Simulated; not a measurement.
# Si18C17, PBE: a self-consistent calculation at fixed positions

Program: an electronic-structure code (development build), plane waves with its own PAW datasets. The cell is a crystal's, with a point defect. It was generated, and needn't be a real material.

## Input

Lengths are in Å, energies in eV and positions fractional. Keys for the starting density, mixing and convergence are left out.

```yaml
crystal:
  lattice:
    - [9.19152714, 0.0, 0.0]
    - [-4.59576357, 7.960096, 0.0]
    - [0.0, 0.0, 4.94810544]
  atoms:
    - { symbol: Si, position: [0.111111111, 0.888888889, 0.0] }
    - { symbol: Si, position: [0.111111111, 0.222222222, 0.0] }
    - { symbol: Si, position: [0.124610817, 0.562305409, 0.00735059], spin: 0.25 }
    - { symbol: Si, position: [0.444444444, 0.888888889, 0.0] }
    - { symbol: Si, position: [0.444444444, 0.222222222, 0.0] }
    - { symbol: Si, position: [0.444444444, 0.555555556, 0.0] }
    - { symbol: Si, position: [0.777777778, 0.888888889, 0.0] }
    - { symbol: Si, position: [0.771027925, 0.208722516, 0.00735059], spin: 0.25 }
    - { symbol: Si, position: [0.771027925, 0.562305409, 0.00735059], spin: 0.25 }
    - { symbol: Si, position: [0.222222222, 0.777777778, 0.5] }
    - { symbol: Si, position: [0.222222222, 0.111111111, 0.5] }
    - { symbol: Si, position: [0.222222222, 0.444444444, 0.5] }
    - { symbol: Si, position: [0.555555556, 0.777777778, 0.5] }
    - { symbol: Si, position: [0.555555556, 0.111111111, 0.5] }
    - { symbol: Si, position: [0.555555556, 0.444444444, 0.5] }
    - { symbol: Si, position: [0.888888889, 0.777777778, 0.5] }
    - { symbol: Si, position: [0.888888889, 0.111111111, 0.5] }
    - { symbol: Si, position: [0.888888889, 0.444444444, 0.477072557], spin: 0.25 }
    - { symbol: C, position: [0.111111111, 0.888888889, 0.379] }
    - { symbol: C, position: [0.111111111, 0.222222222, 0.379] }
    - { symbol: C, position: [0.111111111, 0.555555556, 0.379] }
    - { symbol: C, position: [0.444444444, 0.888888889, 0.379] }
    - { symbol: C, position: [0.444444444, 0.222222222, 0.379] }
    - { symbol: C, position: [0.444444444, 0.555555556, 0.379] }
    - { symbol: C, position: [0.777777778, 0.888888889, 0.379] }
    - { symbol: C, position: [0.777777778, 0.222222222, 0.379] }
    - { symbol: C, position: [0.777777778, 0.555555556, 0.379] }
    - { symbol: C, position: [0.222222222, 0.777777778, 0.879] }
    - { symbol: C, position: [0.222222222, 0.111111111, 0.879] }
    - { symbol: C, position: [0.222222222, 0.444444444, 0.879] }
    - { symbol: C, position: [0.555555556, 0.777777778, 0.879] }
    - { symbol: C, position: [0.555555556, 0.111111111, 0.879] }
    - { symbol: C, position: [0.555555556, 0.444444444, 0.879] }
    - { symbol: C, position: [0.888888889, 0.777777778, 0.879] }
    - { symbol: C, position: [0.888888889, 0.111111111, 0.879] }
kpoints:
  mp_grid: { grid: [3, 3, 4], shift: [0.0, 0.0, 0.0] }
magnetization:
  spin_polarized: true
scf:
  occupations: { method: fermi_dirac, width: 0.0433 }
hamiltonian:
  pseudopotentials: { kind: paw }
  xc: pbe
basis:
  ecutwfc: 420
total_charge: 1
```

## Result

- Free energy: -15723.7696 eV per cell, -449.2506 eV per atom (its zero depends on the PAW datasets)
- Energy extrapolated to zero smearing: -15723.7486 eV per cell
- Valence electrons: 139
- k-points at the start of the run: 10
- Spin: collinear, with every site's spin moment under 0.01 μB

Electrons near each atom are the smooth valence density's integral over a sphere (radii in Å: Si 1.40, C 1.06). The spheres may overlap, only waves up to 11 Å⁻¹ are summed, and the values aren't ionic charges.

| Atom | Electrons |
|---|---|
| Si 1 | 4.61 |
| Si 2 | 4.61 |
| Si 3 | 4.31 |
| Si 4 | 4.62 |
| Si 5 | 4.61 |
| Si 6 | 4.62 |
| Si 7 | 4.62 |
| Si 8 | 4.31 |
| Si 9 | 4.31 |
| Si 10 | 4.62 |
| Si 11 | 4.62 |
| Si 12 | 4.62 |
| Si 13 | 4.62 |
| Si 14 | 4.62 |
| Si 15 | 4.62 |
| Si 16 | 4.62 |
| Si 17 | 4.62 |
| Si 18 | 4.27 |
| C 19 | 4.30 |
| C 20 | 4.30 |
| C 21 | 4.32 |
| C 22 | 4.30 |
| C 23 | 4.30 |
| C 24 | 4.30 |
| C 25 | 4.30 |
| C 26 | 4.32 |
| C 27 | 4.32 |
| C 28 | 4.31 |
| C 29 | 4.30 |
| C 30 | 4.31 |
| C 31 | 4.30 |
| C 32 | 4.31 |
| C 33 | 4.31 |
| C 34 | 4.31 |
| C 35 | 4.31 |

Long-wave Fourier components of the smooth valence density, as its integral over the cell times exp(-iG·r), in electrons:

| h k l | d, Å | Re | Im |
|---|---|---|---|
| 0 1 0 | 7.960 | 3.94 | 1.61 |
| 1 0 0 | 7.960 | -3.37 | -2.61 |
| 1 -1 0 | 7.960 | 3.94 | 1.61 |
| 0 0 1 | 4.948 | -2.45 | -3.02 |
| 1 1 0 | 4.596 | 1.86 | 3.23 |
| 1 -2 0 | 4.596 | -3.73 | 0.00 |
| 2 -1 0 | 4.596 | 1.86 | 3.23 |
| 0 1 1 | 4.202 | 1.47 | 3.38 |
| 0 1 -1 | 4.202 | 3.18 | -1.46 |
| 1 0 1 | 4.202 | -0.33 | -3.48 |
| 1 0 -1 | 4.202 | -3.66 | 0.42 |
| 1 -1 1 | 4.202 | 1.47 | 3.38 |
| 1 -1 -1 | 4.202 | 3.18 | -1.46 |
| 0 2 0 | 3.980 | -2.50 | -2.45 |

This state isn't known to be the ground state.
